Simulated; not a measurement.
# O8Y2Bi2, a composed functional: a self-consistent calculation at fixed positions

Program: an electronic-structure code (development build), plane waves with its own PAW datasets. The cell is disordered. It was generated, and needn't be a real material.

## Input

Lengths are in Å, energies in eV and positions fractional. Keys for the starting density, mixing and convergence are left out.

```yaml
crystal:
  lattice:
    - [5.611063, 0.144129, 0.749663]
    - [1.632185, 5.904518, 0.146701]
    - [-0.87004, 0.738635, 6.04776]
  atoms:
    - { symbol: O, position: [0.870057, 0.016776, 0.04211] }
    - { symbol: O, position: [0.442556, 0.170941, 0.378563] }
    - { symbol: O, position: [0.958536, 0.976101, 0.542554] }
    - { symbol: O, position: [0.749627, 0.945885, 0.311428] }
    - { symbol: O, position: [0.104516, 0.156874, 0.337742] }
    - { symbol: O, position: [0.738759, 0.260293, 0.408109] }
    - { symbol: O, position: [0.851641, 0.336309, 0.123064] }
    - { symbol: O, position: [0.564985, 0.252323, 0.796561] }
    - { symbol: "Y", position: [0.44217, 0.726219, 0.503219] }
    - { symbol: "Y", position: [0.193432, 0.576584, 0.022907] }
    - { symbol: Bi, position: [0.211593, 0.091928, 0.843898] }
    - { symbol: Bi, position: [0.009642, 0.501213, 0.527088] }
kpoints:
  mp_grid: { grid: [4, 3, 3], shift: [0.5, 0.5, 0.5] }
magnetization:
  spin_polarized: false
scf:
  occupations: { method: cold, width: 0.1721 }
  lower_state_search: "off"
hamiltonian:
  pseudopotentials: { kind: paw }
  xc: { exchange: { slater: 0.73, b88: 0.27 }, correlation: pbesol }
total_charge: 1
basis:
  ecutwfc: 420
```

## Result

- Free energy: -36174.6048 eV per cell, -3014.5504 eV per atom (its zero depends on the PAW datasets)
- Energy extrapolated to zero smearing: -36174.5987 eV per cell
- Valence electrons: 99
- k-points at the start of the run: 18
- Spin: not polarised

Electrons near each atom are the smooth valence density's integral over a sphere (radii in Å: O 0.95, Y 1.40, Bi 1.40). The spheres may overlap, only waves up to 11 Å⁻¹ are summed, and the values aren't ionic charges.

| Atom | Electrons |
|---|---|
| O 1 | 5.23 |
| O 2 | 5.23 |
| O 3 | 5.26 |
| O 4 | 5.21 |
| O 5 | 5.27 |
| O 6 | 5.22 |
| O 7 | 5.20 |
| O 8 | 5.24 |
| Y 9 | 8.63 |
| Y 10 | 8.59 |
| Bi 11 | 12.68 |
| Bi 12 | 12.77 |

Long-wave Fourier components of the smooth valence density, as its integral over the cell times exp(-iG·r), in electrons:

| h k l | d, Å | Re | Im |
|---|---|---|---|
| 0 0 1 | 6.118 | -13.5 | -3.69 |
| 0 1 0 | 5.827 | 7.75 | -17.5 |
| 1 0 0 | 5.413 | 15.9 | -5.26 |
| 1 1 0 | 4.717 | 1.98 | 0.08 |
| 0 1 1 | 4.468 | 2.57 | -4.14 |
| 1 0 -1 | 4.133 | -11.4 | -3.25 |
| 0 1 -1 | 4.008 | 4.63 | -3.49 |
| 1 0 1 | 3.979 | 13.4 | -8.83 |
| 1 1 1 | 3.837 | 9.66 | 2.41 |
| 1 1 -1 | 3.641 | 2.33 | 5.28 |
| 1 -1 0 | 3.487 | -6.49 | 4.83 |
| 1 -1 -1 | 3.154 | -7.01 | -5.64 |
| 0 0 2 | 3.059 | 15.7 | 11.8 |
| 1 2 0 | 2.953 | 3.88 | -1.68 |

This state isn't known to be the ground state.
